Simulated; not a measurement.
# MgSnF6, Hartree-Fock: a self-consistent calculation at fixed positions

Program: an electronic-structure code (development build), plane waves with its own PAW datasets. The cell is a known structure type with other elements put in, then strained and with its atoms displaced. It was generated, and needn't be a real material.

## Input

Lengths are in Å, energies in eV and positions fractional. Keys for the starting density, mixing and convergence are left out.

```yaml
crystal:
  lattice:
    - [2.549799, 4.444892, -0.004689]
    - [-2.637712, 4.495648, 0.028472]
    - [-2.6378, 1.527635, 4.58738]
  atoms:
    - { symbol: Mg, position: [0.030456, 0.917566, 0.998067] }
    - { symbol: Sn, position: [0.435359, 0.038482, 0.478154] }
    - { symbol: F, position: [0.263766, 0.778684, 0.755135] }
    - { symbol: F, position: [0.821738, 0.509953, 0.726563] }
    - { symbol: F, position: [0.650537, 0.13295, 0.724419] }
    - { symbol: F, position: [0.7443, 0.205998, 0.209062] }
    - { symbol: F, position: [0.113689, 0.456425, 0.225339] }
    - { symbol: F, position: [0.458188, 0.844878, 0.304877] }
kpoints:
  mp_grid: { grid: [3, 3, 2], shift: [0, 0, 0] }
magnetization:
  spin_polarized: false
scf:
  occupations: { method: fermi_dirac, width: 0.0133 }
hamiltonian:
  pseudopotentials: { kind: paw }
  xc: hf
basis:
  ecutwfc: 420
```

## Result

The hybrid ran on the mesh above. Its free energy and density were then corrected to a 4×5×4 mesh, by adding the change that a PBE run showed between the two meshes.

- Free energy: -12679.3673 eV per cell, -1584.9209 eV per atom (its zero depends on the PAW datasets)
- Valence electrons: 66
- k-points at the start of the run: 10
- Spin: not polarised

Electrons near each atom are the smooth valence density's integral over a sphere (radii in Å: Mg 1.40, Sn 1.40, F 0.96). The spheres may overlap, only waves up to 11 Å⁻¹ are summed, and the values aren't ionic charges.

| Atom | Electrons |
|---|---|
| Mg 1 | 9.48 |
| Sn 2 | 13.69 |
| F 3 | 6.86 |
| F 4 | 6.85 |
| F 5 | 6.85 |
| F 6 | 6.80 |
| F 7 | 7.03 |
| F 8 | 7.05 |

Long-wave Fourier components of the smooth valence density, as its integral over the cell times exp(-iG·r), in electrons:

| h k l | d, Å | Re | Im |
|---|---|---|---|
| 0 0 1 | 4.566 | -3.32 | -0.66 |
| 0 1 1 | 4.314 | -9.22 | 2.20 |
| 1 1 0 | 4.243 | 0.47 | -1.42 |
| 1 0 0 | 4.221 | -4.33 | 0.01 |
| 1 1 1 | 3.752 | 17.6 | 13.8 |
| 0 1 0 | 3.752 | 13.8 | 0.89 |
| 1 0 -1 | 3.745 | 22.8 | 0.72 |
| 0 1 2 | 2.749 | 8.03 | 7.65 |
| 1 1 -1 | 2.712 | 15.3 | -0.53 |
| 1 0 1 | 2.703 | 12.0 | 2.20 |
| 1 2 1 | 2.606 | -9.50 | 3.56 |
| 1 -1 -1 | 2.593 | -1.46 | 0.32 |
| 2 1 0 | 2.562 | 5.57 | 8.28 |
| 1 0 -2 | 2.342 | -3.84 | -1.74 |

This state isn't known to be the ground state.
